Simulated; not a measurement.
# Sr2Si4Ir4, r2SCAN: a self-consistent calculation at fixed positions

Program: an electronic-structure code (development build), plane waves with its own PAW datasets. The cell is disordered. It was generated, and needn't be a real material.

## Input

Lengths are in Å, energies in eV and positions fractional. Keys for the starting density, mixing and convergence are left out.

```yaml
crystal:
  lattice:
    - [6.061061, 0.623081, -0.900142]
    - [0.266529, 5.525339, 0.572274]
    - [-1.010261, -0.33479, 6.36355]
  atoms:
    - { symbol: Sr, position: [0.444343, 0.569575, 0.200685] }
    - { symbol: Sr, position: [0.643889, 0.050063, 0.010744] }
    - { symbol: Si, position: [0.853374, 0.26094, 0.47498] }
    - { symbol: Si, position: [0.138247, 0.912044, 0.571227] }
    - { symbol: Si, position: [0.016027, 0.327913, 0.849559] }
    - { symbol: Si, position: [0.067236, 0.901222, 0.913318] }
    - { symbol: Ir, position: [0.459289, 0.121133, 0.503383] }
    - { symbol: Ir, position: [0.434404, 0.531043, 0.722624] }
    - { symbol: Ir, position: [0.979355, 0.612363, 0.29255] }
    - { symbol: Ir, position: [0.784471, 0.711881, 0.615875] }
kpoints:
  mp_grid: { grid: [3, 4, 3], shift: [0.0, 0.5, 0.5] }
magnetization:
  spin_polarized: false
scf:
  occupations: { method: fermi_dirac, width: 0.0384 }
  lower_state_search: "off"
hamiltonian:
  pseudopotentials: { kind: paw }
  xc: r2scan
basis:
  ecutwfc: 500
```

## Result

- Free energy: -57458.1889 eV per cell, -5745.8189 eV per atom (its zero depends on the PAW datasets)
- Energy extrapolated to zero smearing: -57458.1711 eV per cell
- Valence electrons: 104
- k-points at the start of the run: 18
- Spin: not polarised

Electrons near each atom are the smooth valence density's integral over a sphere (radii in Å: Sr 1.40, Si 1.40, Ir 1.40). The spheres may overlap, only waves up to 11 Å⁻¹ are summed, and the values aren't ionic charges.

| Atom | Electrons |
|---|---|
| Sr 1 | 8.22 |
| Sr 2 | 8.12 |
| Si 3 | 3.46 |
| Si 4 | 3.58 |
| Si 5 | 3.27 |
| Si 6 | 3.43 |
| Ir 7 | 15.82 |
| Ir 8 | 15.79 |
| Ir 9 | 15.84 |
| Ir 10 | 15.96 |

Long-wave Fourier components of the smooth valence density, as its integral over the cell times exp(-iG·r), in electrons:

| h k l | d, Å | Re | Im |
|---|---|---|---|
| 0 0 1 | 6.124 | -23.4 | 7.10 |
| 1 0 0 | 5.800 | -13.0 | 8.68 |
| 0 1 0 | 5.491 | -14.7 | 14.9 |
| 1 0 -1 | 5.076 | 5.61 | 11.3 |
| 1 1 0 | 4.332 | -13.7 | 18.1 |
| 0 1 1 | 4.279 | 1.45 | -1.91 |
| 0 1 -1 | 3.921 | 1.29 | -4.11 |
| 1 1 -1 | 3.846 | 13.4 | -9.83 |
| 1 -1 0 | 3.714 | 4.67 | -10.8 |
| 1 0 1 | 3.677 | 1.71 | -15.0 |
| 1 -1 -1 | 3.619 | 3.90 | -1.08 |
| 1 1 1 | 3.291 | 20.7 | 5.95 |
| 1 0 -2 | 3.143 | -14.6 | -4.86 |
| 0 0 2 | 3.062 | -4.39 | -10.5 |

This state isn't known to be the ground state.
